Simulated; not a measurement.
# YRbSe2, r2SCAN: a self-consistent calculation at fixed positions

Program: an electronic-structure code (development build), plane waves with its own PAW datasets. The cell is a known structure type with other elements put in, at an estimated volume, with no exact symmetry. It was generated, and needn't be a real material.

## Input

Lengths are in Å, energies in eV and positions fractional. Keys for the starting density, mixing and convergence are left out.

```yaml
crystal:
  lattice:
    - [4.14281768, 0.04986144, -0.01178211]
    - [-2.0282276, 3.68686417, -0.03770417]
    - [-2.07918122, 1.11762857, 7.92993519]
  atoms:
    - { symbol: "Y", position: [0.506118, 0.501204, 0.49662] }
    - { symbol: Rb, position: [0.984412, 0.979114, 0.987553] }
    - { symbol: Se, position: [0.2251, 0.732227, 0.692181] }
    - { symbol: Se, position: [0.77854, 0.246467, 0.306368] }
kpoints:
  mp_grid: { grid: [5, 5, 3], shift: [0.0, 0.5, 0.5] }
magnetization:
  spin_polarized: false
scf:
  occupations: { method: fermi_dirac }
  lower_state_search: "off"
hamiltonian:
  pseudopotentials: { kind: paw }
  xc: r2scan
basis:
  ecutwfc: 500
```

## Result

- Free energy: -18102.0030 eV per cell, -4525.5008 eV per atom (its zero depends on the PAW datasets)
- Energy extrapolated to zero smearing: -18102.0030 eV per cell
- Valence electrons: 52
- k-points at the start of the run: 38
- Spin: not polarised

Electrons near each atom are the smooth valence density's integral over a sphere (radii in Å: Y 1.40, Rb 1.40, Se 1.40). The spheres may overlap, only waves up to 11 Å⁻¹ are summed, and the values aren't ionic charges.

| Atom | Electrons |
|---|---|
| Y 1 | 8.77 |
| Rb 2 | 7.47 |
| Se 3 | 15.19 |
| Se 4 | 15.18 |

Long-wave Fourier components of the smooth valence density, as its integral over the cell times exp(-iG·r), in electrons:

| h k l | d, Å | Re | Im |
|---|---|---|---|
| 0 0 1 | 7.937 | -12.4 | 0.36 |
| 0 0 2 | 3.968 | -7.13 | 0.97 |
| 0 1 0 | 3.679 | -2.27 | 0.66 |
| 1 0 0 | 3.603 | 2.99 | 0.69 |
| 1 -1 -1 | 3.538 | 4.57 | -0.71 |
| 0 1 1 | 3.519 | -11.2 | -0.47 |
| 1 0 -1 | 3.509 | -12.6 | 0.11 |
| 1 -1 0 | 3.436 | -12.7 | 1.51 |
| 0 1 -1 | 3.183 | 31.7 | 1.44 |
| 1 0 1 | 3.091 | 29.0 | 0.53 |
| 1 -1 -2 | 3.059 | 27.8 | -2.80 |
| 1 0 -2 | 2.922 | 10.2 | -0.05 |
| 0 1 2 | 2.894 | 13.5 | 2.08 |
| 1 -1 1 | 2.872 | 8.80 | -0.51 |

This state isn't known to be the ground state.
